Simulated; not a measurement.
# Zn4Sb4, PBE: a self-consistent calculation at fixed positions

Program: an electronic-structure code (development build), plane waves with its own PAW datasets. The cell is a known structure type with other elements put in, then strained and with its atoms displaced. It was generated, and needn't be a real material.

## Input

Lengths are in Å, energies in eV and positions fractional. Keys for the starting density, mixing and convergence are left out.

```yaml
crystal:
  lattice:
    - [6.52778, 0.01417, 0.001687]
    - [0.012596, 5.806081, -0.006114]
    - [0.000905, -0.003689, 3.498126]
  atoms:
    - { symbol: Zn, position: [0.158729, 0.009273, 0.242067] }
    - { symbol: Zn, position: [0.777252, 0.03417, 0.740355] }
    - { symbol: Zn, position: [0.66927, 0.516939, 0.714159] }
    - { symbol: Zn, position: [0.318562, 0.520105, 0.237683] }
    - { symbol: Sb, position: [0.612658, 0.193413, 0.239872] }
    - { symbol: Sb, position: [0.456055, 0.817041, 0.727891] }
    - { symbol: Sb, position: [0.056986, 0.258413, 0.800633] }
    - { symbol: Sb, position: [0.952204, 0.701164, 0.235206] }
kpoints:
  mp_grid: { grid: [3, 3, 5], shift: [0.5, 0.5, 0.0] }
magnetization:
  spin_polarized: false
scf:
  occupations: { method: fermi_dirac }
  lower_state_search: "off"
hamiltonian:
  pseudopotentials: { kind: paw }
  xc: pbe
basis:
  ecutwfc: 420
```

## Result

- Free energy: -39204.2131 eV per cell, -4900.5266 eV per atom (its zero depends on the PAW datasets)
- Energy extrapolated to zero smearing: -39204.1646 eV per cell
- Valence electrons: 108
- k-points at the start of the run: 23
- Spin: not polarised

Electrons near each atom are the smooth valence density's integral over a sphere (radii in Å: Zn 1.40, Sb 1.40). The spheres may overlap, only waves up to 11 Å⁻¹ are summed, and the values aren't ionic charges.

| Atom | Electrons |
|---|---|
| Zn 1 | 12.09 |
| Zn 2 | 12.47 |
| Zn 3 | 11.83 |
| Zn 4 | 11.53 |
| Sb 5 | 13.70 |
| Sb 6 | 13.55 |
| Sb 7 | 13.63 |
| Sb 8 | 13.42 |

Long-wave Fourier components of the smooth valence density, as its integral over the cell times exp(-iG·r), in electrons:

| h k l | d, Å | Re | Im |
|---|---|---|---|
| 1 0 0 | 6.528 | 0.16 | 5.44 |
| 0 1 0 | 5.806 | 4.99 | -1.31 |
| 1 1 0 | 4.348 | 9.04 | -1.83 |
| 1 -1 0 | 4.329 | 0.32 | 5.91 |
| 0 0 1 | 3.498 | 1.87 | -0.75 |
| 2 0 0 | 3.264 | 2.24 | -11.2 |
| 1 0 1 | 3.084 | -11.5 | -9.19 |
| 1 0 -1 | 3.083 | 21.6 | 2.82 |
| 0 1 -1 | 2.999 | -1.55 | -6.41 |
| 0 1 1 | 2.994 | 2.50 | -0.94 |
| 0 2 0 | 2.903 | 3.80 | -11.6 |
| 2 1 0 | 2.850 | -22.4 | 0.10 |
| 2 -1 0 | 2.840 | 21.6 | -12.6 |
| 1 1 -1 | 2.727 | -30.6 | 5.81 |

This state isn't known to be the ground state.
